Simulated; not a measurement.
# Bi2O2Cl2Zn, revPBE: a self-consistent calculation at fixed positions

Program: an electronic-structure code (development build), plane waves with its own PAW datasets. The cell is a crystal's, with a point defect. It was generated, and needn't be a real material.

## Input

Lengths are in Å, energies in eV and positions fractional. Keys for the starting density, mixing and convergence are left out.

```yaml
crystal:
  lattice:
    - [4.066912, 0.032656, 0.053811]
    - [0.032656, 4.090399, 0.022033]
    - [0.101808, 0.041685, 7.746833]
  atoms:
    - { symbol: Bi, position: [0.253005, 0.268729, 0.17561] }
    - { symbol: Bi, position: [0.763183, 0.758736, 0.812826] }
    - { symbol: O, position: [0.261262, 0.745086, 0.989679] }
    - { symbol: O, position: [0.777414, 0.257827, 0.993335] }
    - { symbol: Cl, position: [0.207569, 0.241412, 0.655797] }
    - { symbol: Cl, position: [0.739729, 0.752641, 0.370339] }
    - { symbol: Zn, position: [0.650497, 0.214901, 0.37974] }
kpoints:
  mp_grid: { grid: [5, 5, 3], shift: [0.5, 0.5, 0.0] }
magnetization:
  spin_polarized: false
scf:
  occupations: { method: gaussian, width: 0.0524 }
  lower_state_search: "off"
hamiltonian:
  pseudopotentials: { kind: paw }
  xc: revpbe
basis:
  ecutwfc: 420
```

## Result

- Free energy: -31436.6022 eV per cell, -4490.9432 eV per atom (its zero depends on the PAW datasets)
- Energy extrapolated to zero smearing: -31436.6008 eV per cell
- Valence electrons: 68
- k-points at the start of the run: 38
- Spin: not polarised

Electrons near each atom are the smooth valence density's integral over a sphere (radii in Å: Bi 1.40, O 0.95, Cl 1.28, Zn 1.40). The spheres may overlap, only waves up to 11 Å⁻¹ are summed, and the values aren't ionic charges.

| Atom | Electrons |
|---|---|
| Bi 1 | 12.80 |
| Bi 2 | 12.51 |
| O 3 | 5.52 |
| O 4 | 5.51 |
| Cl 5 | 6.22 |
| Cl 6 | 6.59 |
| Zn 7 | 12.22 |

Long-wave Fourier components of the smooth valence density, as its integral over the cell times exp(-iG·r), in electrons:

| h k l | d, Å | Re | Im |
|---|---|---|---|
| 0 0 1 | 7.745 | 6.71 | -6.03 |
| 0 1 0 | 4.090 | 1.41 | -9.64 |
| 1 0 0 | 4.066 | -3.50 | 7.81 |
| 0 0 2 | 3.872 | -4.13 | 9.88 |
| 1 0 1 | 3.639 | -0.74 | -0.93 |
| 0 1 1 | 3.632 | -18.8 | 5.53 |
| 0 1 -1 | 3.601 | 14.0 | 5.15 |
| 1 0 -1 | 3.561 | 8.97 | -12.3 |
| 1 1 0 | 2.906 | -7.44 | 5.90 |
| 1 -1 0 | 2.861 | 5.23 | -0.76 |
| 1 0 2 | 2.841 | -24.1 | -4.84 |
| 0 1 2 | 2.827 | -9.53 | 2.50 |
| 0 1 -2 | 2.797 | 9.18 | -2.70 |
| 1 0 -2 | 2.768 | 22.5 | 5.58 |

This state isn't known to be the ground state.
